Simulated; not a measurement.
# Ba2F12Cr2, PBE +U: a self-consistent calculation at fixed positions

Program: an electronic-structure code (development build), plane waves with its own PAW datasets. The cell matches entry 1525278 of the Crystallography Open Database, at 0.984 times its volume per atom.

## Input

Lengths are in Å, energies in eV and positions fractional. Keys for the starting density, mixing and convergence are left out.

```yaml
crystal:
  lattice:
    - [0.0, 4.20810775, 4.7324577]
    - [7.28866121, 0.0, 0.0]
    - [0.0, -4.20810775, 2.36622885]
  atoms:
    - { symbol: Ba, position: [0.0, 0.5, 0.5], spin: 0.0 }
    - { symbol: Ba, position: [0.5, 0.0, 0.5], spin: 0.0 }
    - { symbol: F, position: [0.0785, 0.1815, 0.26], spin: 0.0 }
    - { symbol: F, position: [0.5785, 0.6815, 0.26], spin: 0.0 }
    - { symbol: F, position: [0.26, 0.0, 0.897], spin: 0.0 }
    - { symbol: F, position: [0.76, 0.5, 0.897], spin: 0.0 }
    - { symbol: F, position: [0.0785, 0.8185, 0.26], spin: 0.0 }
    - { symbol: F, position: [0.5785, 0.3185, 0.26], spin: 0.0 }
    - { symbol: F, position: [0.4215, 0.3185, 0.74], spin: 0.0 }
    - { symbol: F, position: [0.9215, 0.8185, 0.74], spin: 0.0 }
    - { symbol: F, position: [0.4215, 0.6815, 0.74], spin: 0.0 }
    - { symbol: F, position: [0.9215, 0.1815, 0.74], spin: 0.0 }
    - { symbol: F, position: [0.24, 0.5, 0.103], spin: 0.0 }
    - { symbol: F, position: [0.74, 0.0, 0.103], spin: 0.0 }
    - { symbol: Cr, position: [0.0, 0.0, 0.0], spin: 3.0 }
    - { symbol: Cr, position: [0.5, 0.5, 0.0], spin: 3.0 }
kpoints:
  mp_grid: { grid: [3, 3, 4], shift: [0.5, 0.5, 0.5] }
magnetization:
  spin_polarized: true
scf:
  occupations: { method: cold, width: 0.0143 }
hamiltonian:
  pseudopotentials: { kind: paw }
  xc: pbe
  hubbard: { projectors: atomic, sites: [{ species: Cr, l: d, u_eff: 4.17 }] }
basis:
  ecutwfc: 420
```

## Result

- Free energy: -28362.3391 eV per cell, -1772.6462 eV per atom (its zero depends on the PAW datasets)
- Energy extrapolated to zero smearing: -28362.3391 eV per cell
- Valence electrons: 132
- k-points at the start of the run: 18 (the crystal's symmetry wasn't imposed)
- Spin: collinear
- Total spin moment of the cell: about 4.0 μB

Electrons near each atom are the smooth valence density's integral over a sphere (radii in Å: Ba 1.40, F 0.96, Cr 1.40). The spheres may overlap, only waves up to 11 Å⁻¹ are summed, and the values aren't ionic charges. The spin moments are the program's own, from other spheres that don't overlap.

| Atom | Electrons | Spin moment, μB |
|---|---|---|
| Ba 1 | 7.32 | 0.00 |
| Ba 2 | 7.32 | 0.00 |
| F 3 | 6.74 | 0.00 |
| F 4 | 6.73 | -0.01 |
| F 5 | 6.73 | -0.01 |
| F 6 | 6.73 | -0.01 |
| F 7 | 6.73 | -0.01 |
| F 8 | 6.74 | 0.00 |
| F 9 | 6.73 | -0.01 |
| F 10 | 6.74 | 0.00 |
| F 11 | 6.74 | 0.00 |
| F 12 | 6.73 | -0.01 |
| F 13 | 6.73 | -0.01 |
| F 14 | 6.73 | -0.01 |
| Cr 15 | 15.37 | 1.65 |
| Cr 16 | 15.37 | 1.65 |

Long-wave Fourier components of the smooth valence density, as its integral over the cell times exp(-iG·r), in electrons:

| h k l | d, Å | Re | Im |
|---|---|---|---|
| 1 1 0 | 4.717 | 27.6 | 0.00 |
| 1 -1 0 | 4.717 | 27.6 | 0.00 |
| 0 0 1 | 4.717 | 27.6 | 0.00 |
| 0 1 1 | 3.960 | -0.05 | 0.00 |
| 0 1 -1 | 3.960 | 0.05 | 0.00 |
| 0 2 0 | 3.644 | 22.2 | 0.00 |
| 1 1 -1 | 3.644 | 22.2 | 0.00 |
| 1 -1 -1 | 3.644 | 22.2 | 0.00 |
| 1 2 0 | 3.140 | -0.05 | 0.00 |
| 1 -2 0 | 3.140 | 0.05 | 0.00 |
| 1 1 1 | 3.094 | 28.2 | 0.00 |
| 1 -1 1 | 3.094 | 28.2 | 0.00 |
| 2 0 0 | 3.094 | 28.3 | 0.00 |
| 0 2 1 | 2.884 | 30.1 | 0.00 |

This state isn't known to be the ground state.
